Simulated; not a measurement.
# Cu2PdO3, RPBE: a self-consistent calculation at fixed positions

Program: an electronic-structure code (development build), plane waves with its own PAW datasets. The cell is a known structure type with other elements put in, then strained and with its atoms displaced. It was generated, and needn't be a real material.

## Input

Lengths are in Å, energies in eV and positions fractional. Keys for the starting density, mixing and convergence are left out.

```yaml
crystal:
  lattice:
    - [-0.00356, 3.131823, 0.003638]
    - [3.533208, -0.003988, 0.003419]
    - [1.759295, 1.557328, -5.686618]
  atoms:
    - { symbol: Cu, position: [0.3489, 0.354227, 0.292776], spin: 1, spin_axis: [1.0, 0.0, 0.0] }
    - { symbol: Cu, position: [0.64596, 0.651633, 0.698921], spin: 1, spin_axis: [-0.5, 0.86602, 0.0] }
    - { symbol: Pd, position: [0.005741, 0.998448, 0.998728], spin: 1, spin_axis: [-0.49999, -0.86603, 0.0] }
    - { symbol: O, position: [0.019168, 0.492419, 0.982096] }
    - { symbol: O, position: [0.163026, 0.156669, 0.686495] }
    - { symbol: O, position: [0.858927, 0.857435, 0.309752] }
kpoints:
  mp_grid: { grid: [6, 5, 3], shift: [0.5, 0.5, 0.0] }
magnetization:
  noncollinear: true
  spin_orbit: false
scf:
  occupations: { method: fermi_dirac }
hamiltonian:
  pseudopotentials: { kind: paw }
  xc: rpbe
basis:
  ecutwfc: 420
```

## Result

- Free energy: -21939.2687 eV per cell, -3656.5448 eV per atom (its zero depends on the PAW datasets)
- Energy extrapolated to zero smearing: -21939.1549 eV per cell
- Valence electrons: 74
- k-points at the start of the run: 45
- Spin: spinor wavefunctions, with every site's spin moment under 0.01 μB

Electrons near each atom are the smooth valence density's integral over a sphere (radii in Å: Cu 1.40, Pd 1.40, O 0.95). The spheres may overlap, only waves up to 11 Å⁻¹ are summed, and the values aren't ionic charges.

| Atom | Electrons |
|---|---|
| Cu 1 | 18.22 |
| Cu 2 | 18.27 |
| Pd 3 | 19.30 |
| O 4 | 5.96 |
| O 5 | 5.69 |
| O 6 | 5.70 |

Long-wave Fourier components of the smooth valence density, as its integral over the cell times exp(-iG·r), in electrons:

| h k l | d, Å | Re | Im |
|---|---|---|---|
| 0 0 1 | 5.690 | 6.79 | 0.43 |
| 0 1 0 | 3.376 | -4.70 | -0.02 |
| 0 1 1 | 3.373 | -5.33 | -0.82 |
| 1 0 0 | 3.021 | 3.64 | -1.59 |
| 1 0 1 | 3.018 | 3.32 | -1.36 |
| 0 0 2 | 2.845 | -14.4 | -0.25 |
| 0 1 -1 | 2.588 | 23.9 | -0.41 |
| 0 1 2 | 2.583 | 23.9 | 0.21 |
| 1 0 -1 | 2.418 | 30.2 | -0.93 |
| 1 0 2 | 2.412 | 30.1 | 2.22 |
| 1 -1 0 | 2.346 | 38.2 | 0.91 |
| 1 1 1 | 2.341 | 38.1 | -0.42 |
| 1 -1 -1 | 2.170 | -4.63 | 0.53 |
| 1 -1 1 | 2.169 | -4.60 | -0.53 |

This state isn't known to be the ground state.
